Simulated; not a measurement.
# H3ZrPb, r2SCAN: a self-consistent calculation at fixed positions

Program: an electronic-structure code (development build), plane waves with its own PAW datasets. The cell is a known structure type with other elements put in, then strained and with its atoms displaced. It was generated, and needn't be a real material.

## Input

Lengths are in Å, energies in eV and positions fractional. Keys for the starting density, mixing and convergence are left out.

```yaml
crystal:
  lattice:
    - [3.886971, 0.030814, -0.039437]
    - [0.030814, 3.884781, -0.000101]
    - [-0.039437, -0.000101, 3.86527]
  atoms:
    - { symbol: H, position: [0.503741, 0.004285, 0.004034] }
    - { symbol: H, position: [0.995679, 0.461841, 0.045571] }
    - { symbol: H, position: [0.037185, 0.972109, 0.545833] }
    - { symbol: Zr, position: [0.426382, 0.526177, 0.492632] }
    - { symbol: Pb, position: [0.012775, 0.000332, 0.992786] }
kpoints:
  mp_grid: { grid: [5, 5, 5], shift: [0.5, 0.0, 0.5] }
magnetization:
  spin_polarized: false
scf:
  occupations: { method: fermi_dirac }
  lower_state_search: "off"
hamiltonian:
  pseudopotentials: { kind: paw }
  xc: r2scan
basis:
  ecutwfc: 500
```

## Result

- Free energy: -16158.8943 eV per cell, -3231.7789 eV per atom (its zero depends on the PAW datasets)
- Energy extrapolated to zero smearing: -16158.8386 eV per cell
- Valence electrons: 29
- k-points at the start of the run: 63
- Spin: not polarised

Electrons near each atom are the smooth valence density's integral over a sphere (radii in Å: H 0.66, Zr 1.40, Pb 1.40). The spheres may overlap, only waves up to 11 Å⁻¹ are summed, and the values aren't ionic charges.

| Atom | Electrons |
|---|---|
| H 1 | 0.64 |
| H 2 | 0.66 |
| H 3 | 0.69 |
| Zr 4 | 9.91 |
| Pb 5 | 12.51 |

Long-wave Fourier components of the smooth valence density, as its integral over the cell times exp(-iG·r), in electrons:

| h k l | d, Å | Re | Im |
|---|---|---|---|
| 1 0 0 | 3.886 | 3.37 | -4.32 |
| 0 1 0 | 3.884 | 2.68 | 1.20 |
| 0 0 1 | 3.865 | 2.58 | 0.01 |
| 1 1 0 | 2.769 | 11.4 | 0.86 |
| 1 0 -1 | 2.769 | 11.0 | 1.49 |
| 0 1 1 | 2.740 | 11.4 | -0.27 |
| 0 1 -1 | 2.739 | 11.4 | -2.04 |
| 1 -1 0 | 2.726 | 10.2 | 2.42 |
| 1 0 1 | 2.713 | 10.6 | 2.48 |
| 1 1 -1 | 2.267 | -0.02 | -2.02 |
| 1 -1 -1 | 2.243 | 0.43 | -2.70 |
| 1 1 1 | 2.236 | 0.07 | -1.23 |
| 1 -1 1 | 2.212 | 0.82 | -1.89 |
| 2 0 0 | 1.943 | 7.08 | 1.60 |

This state isn't known to be the ground state.
